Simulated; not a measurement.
# Hf2Pt2, HSE06 with spin-orbit coupling: a self-consistent calculation at fixed positions

Program: an electronic-structure code (development build), plane waves with its own PAW datasets. The cell is strained, with displaced atoms. It was generated, and needn't be a real material.

## Input

Lengths are in Å, energies in eV and positions fractional. Keys for the starting density, mixing and convergence are left out.

```yaml
crystal:
  lattice:
    - [6.477466, -8.5e-05, -0.000246]
    - [-4.2e-05, 3.283281, 0.000953]
    - [-0.000123, 0.000953, 3.233483]
  atoms:
    - { symbol: Hf, position: [0.001628, 0.032752, 0.113344] }
    - { symbol: Hf, position: [0.502043, 0.013017, 0.006408] }
    - { symbol: Pt, position: [0.225853, 0.503037, 0.549818] }
    - { symbol: Pt, position: [0.753659, 0.51503, 0.518181] }
kpoints:
  mp_grid: { grid: [2, 3, 3], shift: [0, 0, 0] }
magnetization:
  noncollinear: true
  spin_orbit: true
scf:
  occupations: { method: fermi_dirac, width: 0.0821 }
hamiltonian:
  pseudopotentials: { kind: paw_fr }
  xc: hse06
basis:
  ecutwfc: 420
```

## Result

The hybrid ran on the mesh above. Its free energy and density were then corrected to a 3×6×6 mesh, by adding the change that a PBE run showed between the two meshes.

- Free energy: -56524.5290 eV per cell, -14131.1322 eV per atom (its zero depends on the PAW datasets)
- Valence electrons: 88
- k-points at the start of the run: 10
- Spin: spinor wavefunctions, with every site's spin moment under 0.01 μB

Electrons near each atom are the smooth valence density's integral over a sphere (radii in Å: Hf 1.40, Pt 1.40). The spheres may overlap, only waves up to 11 Å⁻¹ are summed, and the values aren't ionic charges.

| Atom | Electrons |
|---|---|
| Hf 1 | 24.23 |
| Hf 2 | 23.98 |
| Pt 3 | 17.32 |
| Pt 4 | 17.31 |

Long-wave Fourier components of the smooth valence density, as its integral over the cell times exp(-iG·r), in electrons:

| h k l | d, Å | Re | Im |
|---|---|---|---|
| 1 0 0 | 6.478 | 2.81 | 0.24 |
| 0 1 0 | 3.283 | 12.8 | -3.95 |
| 2 0 0 | 3.239 | 13.6 | -3.83 |
| 0 0 1 | 3.233 | 9.23 | -7.76 |
| 1 -1 0 | 2.929 | -1.29 | 2.02 |
| 1 1 0 | 2.929 | -2.95 | -2.07 |
| 1 0 -1 | 2.893 | -7.74 | 9.40 |
| 1 0 1 | 2.893 | -3.90 | -10.3 |
| 2 -1 0 | 2.306 | 43.4 | 6.29 |
| 2 1 0 | 2.306 | 43.2 | -3.53 |
| 0 1 1 | 2.304 | 37.8 | -17.1 |
| 0 1 -1 | 2.303 | 41.8 | 8.69 |
| 2 0 -1 | 2.288 | 39.0 | 14.2 |
| 2 0 1 | 2.288 | 39.9 | -11.6 |

This state isn't known to be the ground state.
